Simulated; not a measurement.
# Cu2Al2O4, r2SCAN: a self-consistent calculation at fixed positions

Program: an electronic-structure code (development build), plane waves with its own PAW datasets. The cell matches entry 1531583 of the Crystallography Open Database, at 0.961 times its volume per atom.

## Input

Lengths are in Å, energies in eV and positions fractional. Keys for the starting density, mixing and convergence are left out.

```yaml
crystal:
  lattice:
    - [2.78213633, 0.0, 0.0]
    - [-1.39106817, 2.40940507, 0.0]
    - [0.0, 0.0, 11.12528849]
  atoms:
    - { symbol: Cu, position: [0.3333, 0.6667, 0.25] }
    - { symbol: Cu, position: [0.6666, 0.3333, 0.75] }
    - { symbol: Al, position: [0.0, 0.0, 0.0] }
    - { symbol: Al, position: [0.0, 0.0, 0.5] }
    - { symbol: O, position: [0.3333, 0.6667, 0.0843] }
    - { symbol: O, position: [0.6666, 0.3333, 0.5843] }
    - { symbol: O, position: [0.3333, 0.6667, 0.4157] }
    - { symbol: O, position: [0.6667, 0.3334, 0.9157] }
kpoints:
  mp_grid: { grid: [7, 7, 2], shift: [0.0, 0.0, 0.0] }
magnetization:
  spin_polarized: true
scf:
  occupations: { method: fermi_dirac }
hamiltonian:
  pseudopotentials: { kind: paw }
  xc: r2scan
basis:
  ecutwfc: 500
```

## Result

- Free energy: -16625.3366 eV per cell, -2078.1671 eV per atom (its zero depends on the PAW datasets)
- Energy extrapolated to zero smearing: -16625.3366 eV per cell
- Valence electrons: 68
- k-points at the start of the run: 50
- Spin: collinear, with every site's spin moment under 0.01 μB

Electrons near each atom are the smooth valence density's integral over a sphere (radii in Å: Cu 1.40, Al 1.40, O 0.95). The spheres may overlap, only waves up to 11 Å⁻¹ are summed, and the values aren't ionic charges.

| Atom | Electrons |
|---|---|
| Cu 1 | 19.08 |
| Cu 2 | 19.08 |
| Al 3 | 4.57 |
| Al 4 | 4.57 |
| O 5 | 5.96 |
| O 6 | 5.96 |
| O 7 | 5.96 |
| O 8 | 5.96 |

Long-wave Fourier components of the smooth valence density, as its integral over the cell times exp(-iG·r), in electrons:

| h k l | d, Å | Re | Im |
|---|---|---|---|
| 0 0 2 | 5.563 | -20.3 | 0.00 |
| 0 0 4 | 2.781 | 20.0 | 0.00 |
| 0 1 0 | 2.409 | -20.4 | 0.00 |
| 1 -1 0 | 2.409 | -20.4 | -0.01 |
| 1 0 0 | 2.409 | -20.4 | -0.01 |
| 0 1 1 | 2.355 | 28.7 | 0.00 |
| 0 1 -1 | 2.355 | -28.7 | 0.00 |
| 1 -1 1 | 2.355 | 28.7 | 0.01 |
| 1 -1 -1 | 2.355 | -28.7 | -0.01 |
| 1 0 1 | 2.355 | -28.7 | -0.01 |
| 1 0 -1 | 2.355 | 28.7 | 0.01 |
| 0 1 2 | 2.211 | 8.82 | 0.00 |
| 0 1 -2 | 2.211 | 8.82 | 0.00 |
| 1 -1 2 | 2.211 | 8.83 | 0.00 |

This state isn't known to be the ground state.
